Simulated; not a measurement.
# Te4V3, r2SCAN with spin-orbit coupling: a self-consistent calculation at fixed positions

Program: an electronic-structure code (development build), plane waves with its own PAW datasets. The cell is strained, with displaced atoms. It was generated, and needn't be a real material.

## Input

Lengths are in Å, energies in eV and positions fractional. Keys for the starting density, mixing and convergence are left out.

```yaml
crystal:
  lattice:
    - [0.03012, 3.763069, -0.023446]
    - [7.141673, -1.824379, 0.036894]
    - [3.060736, 0.062217, -5.969647]
  atoms:
    - { symbol: Te, position: [0.096206, 0.21017, 0.574219] }
    - { symbol: Te, position: [0.86292, 0.747995, 0.475171] }
    - { symbol: V, position: [0.988929, 0.011316, 0.984694] }
    - { symbol: Te, position: [0.663035, 0.279856, 0.003909] }
    - { symbol: Te, position: [0.357174, 0.72812, 0.932385] }
    - { symbol: V, position: [0.260832, 0.505346, 0.69132] }
    - { symbol: V, position: [0.700938, 0.482114, 0.282714] }
kpoints:
  mp_grid: { grid: [5, 3, 3], shift: [0.0, 0.5, 0.0] }
magnetization:
  noncollinear: true
  spin_orbit: true
scf:
  occupations: { method: gaussian, width: 0.0338 }
hamiltonian:
  pseudopotentials: { kind: paw_fr }
  xc: r2scan
basis:
  ecutwfc: 500
```

## Result

- Free energy: -36683.0160 eV per cell, -5240.4309 eV per atom (its zero depends on the PAW datasets)
- Energy extrapolated to zero smearing: -36683.0137 eV per cell
- Valence electrons: 103
- k-points at the start of the run: 23
- Spin: spinor wavefunctions, with every site's spin moment under 0.01 μB

Electrons near each atom are the smooth valence density's integral over a sphere (radii in Å: Te 1.40, V 1.40). The spheres may overlap, only waves up to 11 Å⁻¹ are summed, and the values aren't ionic charges.

| Atom | Electrons |
|---|---|
| Te 1 | 14.33 |
| Te 2 | 14.31 |
| V 3 | 12.09 |
| Te 4 | 14.29 |
| Te 5 | 14.19 |
| V 6 | 12.39 |
| V 7 | 11.92 |

Long-wave Fourier components of the smooth valence density, as the integral over the cell of the density times exp(-iG·r), in electrons:

| h k l | d, Å | Re | Im |
|---|---|---|---|
| 0 1 0 | 6.380 | -12.7 | -1.19 |
| 0 0 1 | 5.980 | 5.24 | 9.91 |
| 0 1 1 | 5.894 | 11.2 | -1.07 |
| 0 1 -1 | 3.621 | 8.47 | -4.69 |
| 1 0 0 | 3.617 | 9.42 | 3.03 |
| 1 -1 0 | 3.600 | 12.2 | 2.12 |
| 0 2 1 | 3.564 | 9.88 | -1.22 |
| 0 1 2 | 3.353 | 3.49 | 1.82 |
| 1 0 1 | 3.308 | 8.36 | 4.32 |
| 1 -1 -1 | 3.256 | 4.16 | 1.37 |
| 0 2 0 | 3.190 | -11.7 | -4.07 |
| 0 0 2 | 2.990 | 24.4 | 1.30 |
| 0 2 2 | 2.947 | -35.8 | -6.84 |
| 1 -1 1 | 2.938 | -40.3 | -0.49 |

A later search on this cell and these settings reached a lower state, so the state above isn't the ground state.
